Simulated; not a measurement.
# Tl3Er3Pd3, PBE: a self-consistent calculation at fixed positions

Program: an electronic-structure code (development build), plane waves with its own PAW datasets. The cell is strained, with displaced atoms. It was generated, and needn't be a real material.

## Input

Lengths are in Å, energies in eV and positions fractional. Keys for the starting density, mixing and convergence are left out.

```yaml
crystal:
  lattice:
    - [7.650311, -0.004469, -0.00184]
    - [-3.829026, 6.624812, 0.001207]
    - [-0.000882, 0.000159, 3.66723]
  atoms:
    - { symbol: Tl, position: [0.231356, 0.019036, 0.959057] }
    - { symbol: Tl, position: [0.785492, 0.767987, 0.958633] }
    - { symbol: Tl, position: [0.01379, 0.29124, 0.985791] }
    - { symbol: Er, position: [0.58214, 0.997586, 0.503677] }
    - { symbol: Er, position: [0.404673, 0.36538, 0.492215] }
    - { symbol: Er, position: [0.982803, 0.594469, 0.511439] }
    - { symbol: Pd, position: [0.302057, 0.666062, 0.08295] }
    - { symbol: Pd, position: [0.685526, 0.350106, 0.967604] }
    - { symbol: Pd, position: [0.995974, 0.024467, 0.511266] }
kpoints:
  mp_grid: { grid: [3, 3, 5], shift: [0.0, 0.0, 0.0] }
magnetization:
  spin_polarized: false
scf:
  occupations: { method: fermi_dirac }
  lower_state_search: "off"
hamiltonian:
  pseudopotentials: { kind: paw }
  xc: pbe
basis:
  ecutwfc: 420
```

## Result

- Free energy: -91511.7963 eV per cell, -10167.9774 eV per atom (its zero depends on the PAW datasets)
- Energy extrapolated to zero smearing: -91510.9640 eV per cell
- Valence electrons: 159
- k-points at the start of the run: 23
- Spin: not polarised

Electrons near each atom are the smooth valence density's integral over a sphere (radii in Å: Tl 1.40, Er 1.40, Pd 1.40). The spheres may overlap, only waves up to 11 Å⁻¹ are summed, and the values aren't ionic charges.

| Atom | Electrons |
|---|---|
| Tl 1 | 11.64 |
| Tl 2 | 11.59 |
| Tl 3 | 11.58 |
| Er 4 | 20.03 |
| Er 5 | 20.11 |
| Er 6 | 20.20 |
| Pd 7 | 17.36 |
| Pd 8 | 17.46 |
| Pd 9 | 17.78 |

Long-wave Fourier components of the smooth valence density, as its integral over the cell times exp(-iG·r), in electrons:

| h k l | d, Å | Re | Im |
|---|---|---|---|
| 1 -1 0 | 6.628 | -4.20 | -7.50 |
| 0 1 0 | 6.623 | -1.96 | -6.07 |
| 1 0 0 | 6.621 | 5.73 | -0.50 |
| 1 -2 0 | 3.826 | 17.9 | 27.5 |
| 2 -1 0 | 3.825 | 14.8 | -12.3 |
| 1 1 0 | 3.822 | 1.94 | 16.3 |
| 0 0 1 | 3.667 | -13.1 | 2.77 |
| 2 -2 0 | 3.314 | 21.2 | -10.3 |
| 0 2 0 | 3.311 | 14.5 | 2.33 |
| 2 0 0 | 3.311 | 15.7 | 3.86 |
| 1 -1 -1 | 3.209 | -16.2 | -3.18 |
| 1 0 -1 | 3.209 | 8.72 | -5.24 |
| 0 1 1 | 3.208 | -5.90 | 7.50 |
| 1 -1 1 | 3.208 | 0.56 | 4.78 |

This state isn't known to be the ground state.
